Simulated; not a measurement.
# Hf2Zn4, PBE with spin-orbit coupling: a self-consistent calculation at fixed positions

Program: an electronic-structure code (development build), plane waves with its own PAW datasets. The cell is a known structure type with other elements put in, then strained and with its atoms displaced. It was generated, and needn't be a real material.

## Input

Lengths are in Å, energies in eV and positions fractional. Keys for the starting density, mixing and convergence are left out.

```yaml
crystal:
  lattice:
    - [0.004794, 3.660198, 3.759015]
    - [3.731416, 0.087504, 3.676304]
    - [3.799016, 3.645087, 0.019905]
  atoms:
    - { symbol: Hf, position: [0.019043, 0.055514, 0.944651] }
    - { symbol: Hf, position: [0.2449, 0.23653, 0.251467] }
    - { symbol: Zn, position: [0.618524, 0.608474, 0.627334] }
    - { symbol: Zn, position: [0.14597, 0.634807, 0.626699] }
    - { symbol: Zn, position: [0.639295, 0.635554, 0.110126] }
    - { symbol: Zn, position: [0.629423, 0.143112, 0.602074] }
kpoints:
  mp_grid: { grid: [4, 4, 4], shift: [0.5, 0.5, 0.5] }
magnetization:
  noncollinear: true
  spin_orbit: true
scf:
  occupations: { method: fermi_dirac }
hamiltonian:
  pseudopotentials: { kind: paw_fr }
  xc: pbe
basis:
  ecutwfc: 420
```

## Result

- Free energy: -44757.2290 eV per cell, -7459.5382 eV per atom (its zero depends on the PAW datasets)
- Energy extrapolated to zero smearing: -44757.1346 eV per cell
- Valence electrons: 100
- k-points at the start of the run: 32
- Spin: spinor wavefunctions, with every site's spin moment under 0.01 μB

Electrons near each atom are the smooth valence density's integral over a sphere (radii in Å: Hf 1.40, Zn 1.40). The spheres may overlap, only waves up to 11 Å⁻¹ are summed, and the values aren't ionic charges.

| Atom | Electrons |
|---|---|
| Hf 1 | 23.92 |
| Hf 2 | 23.93 |
| Zn 3 | 11.53 |
| Zn 4 | 11.54 |
| Zn 5 | 11.48 |
| Zn 6 | 11.53 |

Long-wave Fourier components of the smooth valence density, as its integral over the cell times exp(-iG·r), in electrons:

| h k l | d, Å | Re | Im |
|---|---|---|---|
| 1 1 1 | 4.307 | 1.83 | 7.11 |
| 1 0 0 | 4.298 | 7.03 | -9.76 |
| 0 0 1 | 4.272 | 5.28 | 0.06 |
| 0 1 0 | 4.171 | 6.71 | -14.5 |
| 0 1 1 | 3.762 | -0.34 | -1.50 |
| 1 1 0 | 3.706 | 1.03 | -11.3 |
| 1 0 1 | 3.607 | 2.11 | 3.93 |
| 1 0 -1 | 2.663 | 30.1 | -5.03 |
| 1 1 2 | 2.630 | 30.7 | 3.44 |
| 2 1 1 | 2.622 | 31.2 | -1.67 |
| 1 2 1 | 2.618 | 29.2 | -8.08 |
| 1 -1 0 | 2.578 | 30.5 | 1.91 |
| 0 1 -1 | 2.549 | 27.3 | -4.73 |
| 0 1 2 | 2.274 | 22.3 | 28.2 |

This state isn't known to be the ground state.
